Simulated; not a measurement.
# Co2O6BaPr, PBE: a self-consistent calculation at fixed positions

Program: an electronic-structure code (development build), plane waves with its own PAW datasets. The cell is strained, with displaced atoms. It was generated, and needn't be a real material.

## Input

Lengths are in Å, energies in eV and positions fractional. Keys for the starting density, mixing and convergence are left out.

```yaml
crystal:
  lattice:
    - [3.890088, 0.018055, 0.003443]
    - [0.018055, 3.893193, 0.005486]
    - [0.006724, 0.010712, 7.587684]
  atoms:
    - { symbol: Co, position: [0.525365, 0.490789, 0.248388] }
    - { symbol: Co, position: [0.489208, 0.508028, 0.759421] }
    - { symbol: O, position: [0.501309, 0.994237, 0.21645] }
    - { symbol: O, position: [0.988529, 0.50077, 0.218952] }
    - { symbol: O, position: [0.509369, 0.004466, 0.773701] }
    - { symbol: O, position: [0.010604, 0.499906, 0.77833] }
    - { symbol: Ba, position: [0.998916, 0.002397, 0.987987] }
    - { symbol: Pr, position: [0.986985, 0.998183, 0.484523] }
    - { symbol: O, position: [0.484202, 0.482405, 0.010284] }
    - { symbol: O, position: [0.520752, 0.491172, 0.493254] }
kpoints:
  mp_grid: { grid: [5, 5, 3], shift: [0.5, 0.5, 0.0] }
magnetization:
  spin_polarized: false
scf:
  occupations: { method: fermi_dirac }
  lower_state_search: "off"
hamiltonian:
  pseudopotentials: { kind: paw }
  xc: pbe
basis:
  ecutwfc: 420
```

## Result

- Free energy: -26541.9472 eV per cell, -2654.1947 eV per atom (its zero depends on the PAW datasets)
- Energy extrapolated to zero smearing: -26541.6033 eV per cell
- Valence electrons: 93
- k-points at the start of the run: 38
- Spin: not polarised

Electrons near each atom are the smooth valence density's integral over a sphere (radii in Å: Co 1.39, O 0.95, Ba 1.40, Pr 1.40). The spheres may overlap, only waves up to 11 Å⁻¹ are summed, and the values aren't ionic charges.

| Atom | Electrons |
|---|---|
| Co 1 | 17.96 |
| Co 2 | 17.50 |
| O 3 | 5.62 |
| O 4 | 5.65 |
| O 5 | 5.64 |
| O 6 | 5.66 |
| Ba 7 | 7.60 |
| Pr 8 | 10.20 |
| O 9 | 5.67 |
| O 10 | 5.65 |

Long-wave Fourier components of the smooth valence density, as its integral over the cell times exp(-iG·r), in electrons:

| h k l | d, Å | Re | Im |
|---|---|---|---|
| 0 0 1 | 7.588 | 2.69 | -1.00 |
| 0 1 0 | 3.893 | -25.0 | -0.88 |
| 1 0 0 | 3.890 | -24.9 | 2.46 |
| 0 0 2 | 3.794 | -24.0 | 2.57 |
| 0 1 1 | 3.468 | -4.23 | -0.10 |
| 1 0 1 | 3.464 | 0.49 | -1.56 |
| 0 1 -1 | 3.460 | -1.95 | -0.60 |
| 1 0 -1 | 3.459 | -6.45 | -1.67 |
| 1 1 0 | 2.765 | 23.1 | 0.24 |
| 1 -1 0 | 2.739 | 22.6 | -1.30 |
| 0 1 2 | 2.721 | 22.7 | -0.61 |
| 1 0 2 | 2.718 | 22.7 | -0.09 |
| 1 0 -2 | 2.714 | 22.5 | -1.55 |
| 0 1 -2 | 2.713 | 22.7 | -0.66 |

This state isn't known to be the ground state.
